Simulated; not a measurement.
# Pt4Zr4B4, RPBE: a self-consistent calculation at fixed positions

Program: an electronic-structure code (development build), plane waves with its own PAW datasets. The cell is a known structure type with other elements put in, at an estimated volume. It was generated, and needn't be a real material.

## Input

Lengths are in Å, energies in eV and positions fractional. Keys for the starting density, mixing and convergence are left out.

```yaml
crystal:
  lattice:
    - [6.073913, 0.0, 0.0]
    - [0.0, 3.592328, 0.0]
    - [0.0, 0.0, 6.941681]
  atoms:
    - { symbol: Pt, position: [0.14563, 0.25, 0.0638] }
    - { symbol: Pt, position: [0.35437, 0.75, 0.5638] }
    - { symbol: Pt, position: [0.64563, 0.25, 0.4362] }
    - { symbol: Pt, position: [0.85437, 0.75, 0.9362] }
    - { symbol: Zr, position: [0.02422, 0.25, 0.67823] }
    - { symbol: Zr, position: [0.47578, 0.75, 0.17823] }
    - { symbol: Zr, position: [0.52422, 0.25, 0.82177] }
    - { symbol: Zr, position: [0.97578, 0.75, 0.32177] }
    - { symbol: B, position: [0.26297, 0.25, 0.37804] }
    - { symbol: B, position: [0.23703, 0.75, 0.87804] }
    - { symbol: B, position: [0.76297, 0.25, 0.12196] }
    - { symbol: B, position: [0.73703, 0.75, 0.62196] }
kpoints:
  mp_grid: { grid: [3, 5, 3], shift: [0.5, 0.5, 0.5] }
magnetization:
  spin_polarized: false
scf:
  occupations: { method: cold, width: 0.0411 }
  lower_state_search: "off"
hamiltonian:
  pseudopotentials: { kind: paw }
  xc: rpbe
basis:
  ecutwfc: 420
```

## Result

- Free energy: -67545.0233 eV per cell, -5628.7519 eV per atom (its zero depends on the PAW datasets)
- Energy extrapolated to zero smearing: -67545.0235 eV per cell
- Valence electrons: 132
- k-points at the start of the run: 12
- Spin: not polarised

Electrons near each atom are the smooth valence density's integral over a sphere (radii in Å: Pt 1.40, Zr 1.40, B 1.15). The spheres may overlap, only waves up to 11 Å⁻¹ are summed, and the values aren't ionic charges.

| Atom | Electrons |
|---|---|
| Pt 1 | 17.53 |
| Pt 2 | 17.53 |
| Pt 3 | 17.53 |
| Pt 4 | 17.53 |
| Zr 5 | 10.41 |
| Zr 6 | 10.41 |
| Zr 7 | 10.41 |
| Zr 8 | 10.41 |
| B 9 | 2.99 |
| B 10 | 2.99 |
| B 11 | 2.99 |
| B 12 | 2.99 |

Long-wave Fourier components of the smooth valence density, as its integral over the cell times exp(-iG·r), in electrons:

| h k l | d, Å | Re | Im |
|---|---|---|---|
| 1 0 1 | 4.571 | 17.6 | 0.00 |
| 1 0 -1 | 4.571 | 17.6 | 0.00 |
| 0 0 2 | 3.471 | 16.9 | 0.00 |
| 0 1 1 | 3.190 | 0.87 | 0.00 |
| 0 1 -1 | 3.190 | -0.87 | 0.00 |
| 2 0 0 | 3.037 | 6.15 | 0.00 |
| 1 0 2 | 3.014 | -22.1 | 0.00 |
| 1 0 -2 | 3.014 | 22.1 | 0.00 |
| 1 1 1 | 2.825 | -24.8 | 0.00 |
| 1 1 -1 | 2.825 | -24.8 | 0.00 |
| 1 -1 1 | 2.825 | 24.8 | 0.00 |
| 1 -1 -1 | 2.825 | 24.8 | 0.00 |
| 2 0 1 | 2.782 | -8.82 | 0.00 |
| 2 0 -1 | 2.782 | 8.82 | 0.00 |

This state isn't known to be the ground state.
